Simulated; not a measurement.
# Sr2MnS2O6, RPBE: a self-consistent calculation at fixed positions

Program: an electronic-structure code (development build), plane waves with its own PAW datasets. The cell is a known structure type with other elements put in, at an estimated volume. It was generated, and needn't be a real material.

## Input

Lengths are in Å, energies in eV and positions fractional. Keys for the starting density, mixing and convergence are left out.

```yaml
crystal:
  lattice:
    - [2.720948, 4.712818, 0.0]
    - [-2.720948, 4.712818, 0.0]
    - [0.0, -3.141879, 6.030503]
  atoms:
    - { symbol: Sr, position: [0.19504, 0.19504, 0.58512] }
    - { symbol: Sr, position: [0.80496, 0.80496, 0.41488] }
    - { symbol: Mn, position: [0.0, 0.0, 0.0] }
    - { symbol: S, position: [0.62803, 0.62803, 0.88409] }
    - { symbol: S, position: [0.37197, 0.37197, 0.11591] }
    - { symbol: O, position: [0.74849, 0.27419, 0.77117] }
    - { symbol: O, position: [0.74849, 0.74849, 0.77117] }
    - { symbol: O, position: [0.27419, 0.74849, 0.77117] }
    - { symbol: O, position: [0.25151, 0.72581, 0.22883] }
    - { symbol: O, position: [0.72581, 0.25151, 0.22883] }
    - { symbol: O, position: [0.25151, 0.25151, 0.22883] }
kpoints:
  mp_grid: { grid: [4, 4, 3], shift: [0.0, 0.0, 0.0] }
magnetization:
  spin_polarized: false
scf:
  occupations: { method: tetrahedron }
  lower_state_search: "off"
hamiltonian:
  pseudopotentials: { kind: paw }
  xc: rpbe
basis:
  ecutwfc: 420
```

## Result

- Free energy: -16229.5027 eV per cell, -1475.4093 eV per atom (its zero depends on the PAW datasets)
- Valence electrons: 83
- k-points at the start of the run: 17
- Spin: not polarised

Electrons near each atom are the smooth valence density's integral over a sphere (radii in Å: Sr 1.40, Mn 1.40, S 1.32, O 0.95). The spheres may overlap, only waves up to 11 Å⁻¹ are summed, and the values aren't ionic charges.

| Atom | Electrons |
|---|---|
| Sr 1 | 8.03 |
| Sr 2 | 8.03 |
| Mn 3 | 14.53 |
| S 4 | 7.00 |
| S 5 | 7.00 |
| O 6 | 5.77 |
| O 7 | 5.77 |
| O 8 | 5.77 |
| O 9 | 5.77 |
| O 10 | 5.77 |
| O 11 | 5.77 |

Long-wave Fourier components of the smooth valence density, as its integral over the cell times exp(-iG·r), in electrons:

| h k l | d, Å | Re | Im |
|---|---|---|---|
| 0 0 1 | 6.030 | 11.7 | 0.00 |
| 0 1 0 | 4.561 | 9.91 | 0.00 |
| 1 1 -1 | 4.561 | 9.91 | 0.00 |
| 1 0 0 | 4.561 | 9.91 | 0.00 |
| 0 1 -1 | 4.180 | 12.3 | 0.00 |
| 1 0 -1 | 4.180 | 12.3 | 0.00 |
| 1 1 0 | 4.180 | 12.3 | 0.00 |
| 1 1 -2 | 3.263 | -2.00 | 0.00 |
| 0 1 1 | 3.263 | -2.00 | 0.00 |
| 1 0 1 | 3.263 | -2.00 | 0.00 |
| 0 0 2 | 3.015 | -10.0 | 0.00 |
| 0 1 -2 | 2.870 | 24.9 | 0.00 |
| 1 0 -2 | 2.870 | 24.9 | 0.00 |
| 1 1 1 | 2.870 | 24.9 | 0.00 |

This state isn't known to be the ground state.
